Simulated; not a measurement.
# Sr2V2O6, PBE: a self-consistent calculation at fixed positions

Program: an electronic-structure code (development build), plane waves with its own PAW datasets. The cell matches entry 1512117 of the Crystallography Open Database, at 0.983 times its volume per atom.

## Input

Lengths are in Å, energies in eV and positions fractional. Keys for the starting density, mixing and convergence are left out.

```yaml
crystal:
  lattice:
    - [3.81881635, 3.81881635, 0.0]
    - [3.81881635, -3.81881635, 0.0]
    - [0.0, 0.0, 3.81881635]
  atoms:
    - { symbol: Sr, position: [0.0, 0.5, 0.5], spin: 0.6 }
    - { symbol: Sr, position: [0.5, 0.0, 0.5], spin: 0.6 }
    - { symbol: V, position: [0.0, 0.0, 0.0], spin: 2.12 }
    - { symbol: V, position: [0.5, 0.5, 0.0], spin: -2.12 }
    - { symbol: O, position: [0.25, 0.25, 0.0], spin: 0.6 }
    - { symbol: O, position: [0.75, 0.75, 0.0], spin: 0.6 }
    - { symbol: O, position: [0.25, 0.75, 0.0], spin: 0.6 }
    - { symbol: O, position: [0.75, 0.25, 0.0], spin: 0.6 }
    - { symbol: O, position: [0.0, 0.0, 0.5], spin: 0.6 }
    - { symbol: O, position: [0.5, 0.5, 0.5], spin: 0.6 }
kpoints:
  mp_grid: { grid: [4, 4, 5], shift: [0.5, 0.5, 0.0] }
magnetization:
  spin_polarized: true
scf:
  occupations: { method: fermi_dirac }
  lower_state_search: "off"
hamiltonian:
  pseudopotentials: { kind: paw }
  xc: pbe
basis:
  ecutwfc: 420
```

## Result

- Free energy: -16330.4659 eV per cell, -1633.0466 eV per atom (its zero depends on the PAW datasets)
- Valence electrons: 82
- Spin: collinear
- Total spin moment of the cell: about -0.6 μB

Electrons near each atom are the smooth valence density's integral over a sphere (radii in Å: Sr 1.40, V 1.40, O 0.95). The spheres may overlap, only waves up to 11 Å⁻¹ are summed, and the values aren't ionic charges. The spin moments are the program's own, from other spheres that don't overlap.

| Atom | Electrons | Spin moment, μB |
|---|---|---|
| Sr 1 | 8.11 | 0.00 |
| Sr 2 | 8.11 | 0.00 |
| V 3 | 13.65 | -0.20 |
| V 4 | 13.65 | -0.20 |
| O 5 | 5.75 | 0.00 |
| O 6 | 5.75 | 0.00 |
| O 7 | 5.75 | 0.00 |
| O 8 | 5.75 | 0.00 |
| O 9 | 5.75 | -0.01 |
| O 10 | 5.75 | -0.01 |

Long-wave Fourier components of the smooth valence density, as its integral over the cell times exp(-iG·r), in electrons:

| h k l | d, Å | Re | Im |
|---|---|---|---|
| 1 1 0 | 3.819 | 17.2 | 0.00 |
| 0 0 1 | 3.819 | 17.2 | 0.00 |
| 1 -1 0 | 3.819 | 17.2 | 0.00 |
| 0 2 0 | 2.700 | 14.9 | 0.00 |
| 1 1 1 | 2.700 | 14.9 | 0.00 |
| 1 1 -1 | 2.700 | 14.9 | 0.00 |
| 1 -1 1 | 2.700 | 14.9 | 0.00 |
| 1 -1 -1 | 2.700 | 14.9 | 0.00 |
| 2 0 0 | 2.700 | 14.9 | 0.00 |
| 0 2 1 | 2.205 | -13.8 | 0.00 |
| 0 2 -1 | 2.205 | -13.8 | 0.00 |
| 2 0 1 | 2.205 | -13.8 | 0.00 |
| 2 0 -1 | 2.205 | -13.8 | 0.00 |
| 2 2 0 | 1.909 | 31.7 | 0.00 |

This state isn't known to be the ground state.
